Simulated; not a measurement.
# Dy4Ge8Ni4, r2SCAN: a self-consistent calculation at fixed positions

Program: an electronic-structure code (development build), plane waves with its own PAW datasets. The cell is strained, with displaced atoms. It was generated, and needn't be a real material.

## Input

Lengths are in Å, energies in eV and positions fractional. Keys for the starting density, mixing and convergence are left out.

```yaml
crystal:
  lattice:
    - [0.045681, 8.73551, -0.012779]
    - [4.200762, 0.021532, 0.014514]
    - [2.095875, 4.38987, -7.73755]
  atoms:
    - { symbol: Dy, position: [0.711748, 0.194532, 0.581546] }
    - { symbol: Dy, position: [0.291309, 0.795471, 0.415925] }
    - { symbol: Dy, position: [0.281294, 0.998687, 0.997914] }
    - { symbol: Dy, position: [0.7168, 0.98832, 0.991073] }
    - { symbol: Ge, position: [0.907716, 0.420018, 0.176966] }
    - { symbol: Ge, position: [0.093608, 0.577136, 0.830233] }
    - { symbol: Ge, position: [0.572427, 0.580527, 0.845409] }
    - { symbol: Ge, position: [0.409843, 0.430028, 0.168431] }
    - { symbol: Ge, position: [0.348384, 0.203938, 0.6168] }
    - { symbol: Ge, position: [0.027969, 0.203208, 0.622875] }
    - { symbol: Ge, position: [0.648573, 0.81893, 0.38778] }
    - { symbol: Ge, position: [0.972261, 0.842662, 0.376209] }
    - { symbol: Ni, position: [0.581912, 0.34949, 0.313073] }
    - { symbol: Ni, position: [0.114031, 0.33688, 0.306052] }
    - { symbol: Ni, position: [0.407697, 0.645676, 0.69757] }
    - { symbol: Ni, position: [0.886198, 0.659221, 0.701357] }
kpoints:
  mp_grid: { grid: [3, 5, 3], shift: [0.5, 0.5, 0.5] }
magnetization:
  spin_polarized: false
scf:
  occupations: { method: gaussian, width: 0.05 }
  lower_state_search: standard
hamiltonian:
  pseudopotentials: { kind: paw }
  xc: r2scan
basis:
  ecutwfc: 500
```

## Result

- Free energy: -100267.7515 eV per cell, -6266.7345 eV per atom (its zero depends on the PAW datasets)
- Energy extrapolated to zero smearing: -100267.7042 eV per cell
- Valence electrons: 264
- k-points at the start of the run: 23
- Spin: not polarised

Electrons near each atom are the smooth valence density's integral over a sphere (radii in Å: Dy 1.40, Ge 1.40, Ni 1.38). The spheres may overlap, only waves up to 11 Å⁻¹ are summed, and the values aren't ionic charges.

| Atom | Electrons |
|---|---|
| Dy 1 | 17.96 |
| Dy 2 | 17.97 |
| Dy 3 | 17.79 |
| Dy 4 | 17.79 |
| Ge 5 | 12.88 |
| Ge 6 | 12.90 |
| Ge 7 | 13.30 |
| Ge 8 | 13.36 |
| Ge 9 | 13.20 |
| Ge 10 | 13.17 |
| Ge 11 | 13.17 |
| Ge 12 | 13.21 |
| Ni 13 | 17.99 |
| Ni 14 | 18.07 |
| Ni 15 | 18.03 |
| Ni 16 | 17.95 |

Long-wave Fourier components of the smooth valence density, as its integral over the cell times exp(-iG·r), in electrons:

| h k l | d, Å | Re | Im |
|---|---|---|---|
| 0 0 1 | 7.738 | -31.0 | 1.04 |
| 1 0 1 | 7.617 | -10.3 | -0.67 |
| 1 0 0 | 7.597 | -10.5 | -2.47 |
| 1 0 2 | 4.448 | -7.78 | -0.04 |
| 1 0 -1 | 4.436 | -2.18 | -0.48 |
| 2 0 1 | 4.368 | -32.0 | -1.10 |
| 0 1 0 | 4.061 | -17.5 | -0.39 |
| 0 1 1 | 4.047 | -22.4 | 3.06 |
| 0 0 2 | 3.869 | -21.3 | 6.27 |
| 2 0 2 | 3.808 | 6.99 | -3.34 |
| 1 1 1 | 3.801 | -12.3 | -4.02 |
| 2 0 0 | 3.799 | -0.83 | 2.12 |
| 1 -1 0 | 3.770 | -2.03 | 6.36 |
| 1 1 0 | 3.418 | 2.96 | 1.86 |

This state isn't known to be the ground state.
